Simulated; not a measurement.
# BrF2, a composed functional: a self-consistent calculation at fixed positions

Program: an electronic-structure code (development build), plane waves with its own PAW datasets. The cell is a known structure type with other elements put in, at an estimated volume. It was generated, and needn't be a real material.

## Input

Lengths are in Å, energies in eV and positions fractional. Keys for the starting density, mixing and convergence are left out.

```yaml
crystal:
  lattice:
    - [0.0, 2.880411, 2.880411]
    - [2.880411, 0.0, 2.880411]
    - [2.880411, 2.880411, 0.0]
  atoms:
    - { symbol: Br, position: [0.0, 0.0, 0.0] }
    - { symbol: F, position: [0.25, 0.25, 0.25] }
    - { symbol: F, position: [0.75, 0.75, 0.75] }
kpoints:
  mp_grid: { grid: [5, 5, 5], shift: [0.0, 0.0, 0.0] }
magnetization:
  spin_polarized: false
scf:
  occupations: { method: fermi_dirac, width: 0.0298 }
  lower_state_search: "off"
hamiltonian:
  pseudopotentials: { kind: paw }
  xc: { exchange: r2scan, correlation: pbesol }
basis:
  ecutwfc: 500
```

## Result

- Free energy: -4414.8034 eV per cell, -1471.6011 eV per atom (its zero depends on the PAW datasets)
- Energy extrapolated to zero smearing: -4414.7942 eV per cell
- Valence electrons: 21
- k-points at the start of the run: 10
- Spin: not polarised

Electrons near each atom are the smooth valence density's integral over a sphere (radii in Å: Br 1.40, F 0.96). The spheres may overlap, only waves up to 11 Å⁻¹ are summed, and the values aren't ionic charges.

| Atom | Electrons |
|---|---|
| Br 1 | 5.48 |
| F 2 | 6.54 |
| F 3 | 6.54 |

Long-wave Fourier components of the smooth valence density, as its integral over the cell times exp(-iG·r), in electrons:

| h k l | d, Å | Re | Im |
|---|---|---|---|
| 0 0 1 | 3.326 | 3.12 | 0.00 |
| 0 1 0 | 3.326 | 3.12 | 0.00 |
| 1 0 0 | 3.326 | 3.12 | 0.00 |
| 1 1 1 | 3.326 | 3.12 | 0.00 |
| 0 1 1 | 2.880 | -8.18 | 0.00 |
| 1 0 1 | 2.880 | -8.18 | 0.00 |
| 1 1 0 | 2.880 | -8.18 | 0.00 |
| 0 1 -1 | 2.037 | 8.87 | 0.00 |
| 1 0 -1 | 2.037 | 8.87 | 0.00 |
| 1 1 2 | 2.037 | 8.87 | 0.00 |
| 1 2 1 | 2.037 | 8.87 | 0.00 |
| 1 -1 0 | 2.037 | 8.87 | 0.00 |
| 2 1 1 | 2.037 | 8.87 | 0.00 |
| 0 1 2 | 1.737 | 0.28 | 0.00 |

This state isn't known to be the ground state.
